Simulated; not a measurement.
# AgLi2Pb, r2SCAN: a self-consistent calculation at fixed positions

Program: an electronic-structure code (development build), plane waves with its own PAW datasets. The cell matches entry 1509444 of the Crystallography Open Database, at 1.013 times its volume per atom.

## Input

Lengths are in Å, energies in eV and positions fractional. Keys for the starting density, mixing and convergence are left out.

```yaml
crystal:
  lattice:
    - [0.0, 3.353641, 3.353641]
    - [3.353641, 0.0, 3.353641]
    - [3.353641, 3.353641, 0.0]
  atoms:
    - { symbol: Ag, position: [0.75, 0.75, 0.75] }
    - { symbol: Li, position: [0.25, 0.25, 0.25] }
    - { symbol: Pb, position: [0.0, 0.0, 0.0] }
    - { symbol: Li, position: [0.5, 0.5, 0.5] }
kpoints:
  mp_grid: { grid: [5, 5, 5], shift: [0.0, 0.0, 0.0] }
magnetization:
  spin_polarized: false
scf:
  occupations: { method: gaussian, width: 0.0649 }
  lower_state_search: "off"
hamiltonian:
  pseudopotentials: { kind: paw }
  xc: r2scan
basis:
  ecutwfc: 500
```

## Result

- Free energy: -19936.3123 eV per cell, -4984.0781 eV per atom (its zero depends on the PAW datasets)
- Energy extrapolated to zero smearing: -19936.3102 eV per cell
- Valence electrons: 39
- k-points at the start of the run: 10
- Spin: not polarised

Electrons near each atom are the smooth valence density's integral over a sphere (radii in Å: Ag 1.40, Li 1.40, Pb 1.40). The spheres may overlap, only waves up to 11 Å⁻¹ are summed, and the values aren't ionic charges.

| Atom | Electrons |
|---|---|
| Ag 1 | 18.10 |
| Li 2 | 2.63 |
| Pb 3 | 12.14 |
| Li 4 | 2.56 |

Long-wave Fourier components of the smooth valence density, as the integral over the cell of the density times exp(-iG·r), in electrons:

| h k l | d, Å | Re | Im |
|---|---|---|---|
| 0 0 1 | 3.873 | 7.31 | 12.6 |
| 0 1 0 | 3.873 | 7.31 | 12.6 |
| 1 0 0 | 3.873 | 7.31 | 12.6 |
| 1 1 1 | 3.873 | 7.31 | -12.6 |
| 0 1 1 | 3.354 | -5.25 | 0.00 |
| 1 0 1 | 3.354 | -5.25 | 0.00 |
| 1 1 0 | 3.354 | -5.25 | 0.00 |
| 1 2 1 | 2.371 | 19.0 | 0.00 |
| 2 1 1 | 2.371 | 19.0 | 0.00 |
| 0 1 -1 | 2.371 | 19.0 | 0.00 |
| 1 0 -1 | 2.371 | 19.0 | 0.00 |
| 1 1 2 | 2.371 | 19.0 | 0.00 |
| 1 -1 0 | 2.371 | 19.0 | 0.00 |
| 0 1 2 | 2.022 | 2.82 | -6.97 |

This state isn't known to be the ground state.
